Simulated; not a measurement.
# F12K2Ti2, r2SCAN +U: a self-consistent calculation at fixed positions

Program: an electronic-structure code (development build), plane waves with its own PAW datasets. The cell is a known structure type with other elements put in, at an estimated volume. It was generated, and needn't be a real material.

## Input

Lengths are in Å, energies in eV and positions fractional. Keys for the starting density, mixing and convergence are left out.

```yaml
crystal:
  lattice:
    - [5.15886112, 0.0, 0.0]
    - [0.0, 5.15886112, 0.0]
    - [0.0, 0.0, 10.00898672]
  atoms:
    - { symbol: F, position: [0.28, 0.13, 0.11] }
    - { symbol: F, position: [0.13, 0.72, 0.89] }
    - { symbol: F, position: [0.72, 0.87, 0.11] }
    - { symbol: F, position: [0.87, 0.28, 0.89] }
    - { symbol: F, position: [0.72, 0.13, 0.61] }
    - { symbol: F, position: [0.87, 0.72, 0.39] }
    - { symbol: F, position: [0.28, 0.87, 0.61] }
    - { symbol: F, position: [0.13, 0.28, 0.39] }
    - { symbol: F, position: [0.29, 0.71, 0.25] }
    - { symbol: F, position: [0.71, 0.71, 0.75] }
    - { symbol: F, position: [0.71, 0.29, 0.25] }
    - { symbol: F, position: [0.29, 0.29, 0.75] }
    - { symbol: K, position: [0.5, 0.5, 0.0] }
    - { symbol: K, position: [0.5, 0.5, 0.5] }
    - { symbol: Ti, position: [0.0, 0.0, 0.25] }
    - { symbol: Ti, position: [0.0, 0.0, 0.75] }
kpoints:
  mp_grid: { grid: [4, 4, 2], shift: [0.0, 0.0, 0.0] }
magnetization:
  spin_polarized: false
scf:
  occupations: { method: cold, width: 0.1188 }
  lower_state_search: "off"
hamiltonian:
  pseudopotentials: { kind: paw }
  xc: r2scan
  hubbard:
    projectors: all-electron-ortho-atomic
    sites: [{ species: Ti, l: d, u_eff: 4.63 }]
basis:
  ecutwfc: 500
```

## Result

- Free energy: -17810.5728 eV per cell, -1113.1608 eV per atom (its zero depends on the PAW datasets)
- Energy extrapolated to zero smearing: -17810.5715 eV per cell
- Valence electrons: 126
- k-points at the start of the run: 12
- Spin: not polarised

Electrons near each atom are the smooth valence density's integral over a sphere (radii in Å: F 0.96, K 1.40, Ti 1.40). The spheres may overlap, only waves up to 11 Å⁻¹ are summed, and the values aren't ionic charges.

| Atom | Electrons |
|---|---|
| F 1 | 6.61 |
| F 2 | 6.61 |
| F 3 | 6.61 |
| F 4 | 6.61 |
| F 5 | 6.61 |
| F 6 | 6.61 |
| F 7 | 6.61 |
| F 8 | 6.61 |
| F 9 | 6.58 |
| F 10 | 6.58 |
| F 11 | 6.58 |
| F 12 | 6.58 |
| K 13 | 7.87 |
| K 14 | 7.87 |
| Ti 15 | 10.35 |
| Ti 16 | 10.35 |

Eigenvalues of the Hubbard occupation matrices (for one spin):

- Ti 15 3d: 0.10 0.11 0.12 0.24 0.24
- Ti 16 3d: 0.10 0.11 0.12 0.24 0.24

Long-wave Fourier components of the smooth valence density, as its integral over the cell times exp(-iG·r), in electrons:

| h k l | d, Å | Re | Im |
|---|---|---|---|
| 0 1 0 | 5.159 | 10.8 | 0.00 |
| 1 0 0 | 5.159 | 10.8 | 0.00 |
| 0 0 2 | 5.005 | -20.5 | 0.00 |
| 1 1 0 | 3.648 | 22.8 | 0.00 |
| 1 -1 0 | 3.648 | 22.8 | 0.00 |
| 0 1 2 | 3.592 | -19.0 | -20.4 |
| 0 1 -2 | 3.592 | -19.0 | 20.4 |
| 1 0 2 | 3.592 | -19.0 | 20.4 |
| 1 0 -2 | 3.592 | -19.0 | -20.4 |
| 1 1 1 | 3.427 | 0.00 | -0.49 |
| 1 1 -1 | 3.427 | 0.00 | 0.49 |
| 1 -1 1 | 3.427 | 0.00 | 0.49 |
| 1 -1 -1 | 3.427 | 0.00 | -0.49 |
| 1 1 2 | 2.948 | -5.93 | 0.00 |

This state isn't known to be the ground state.
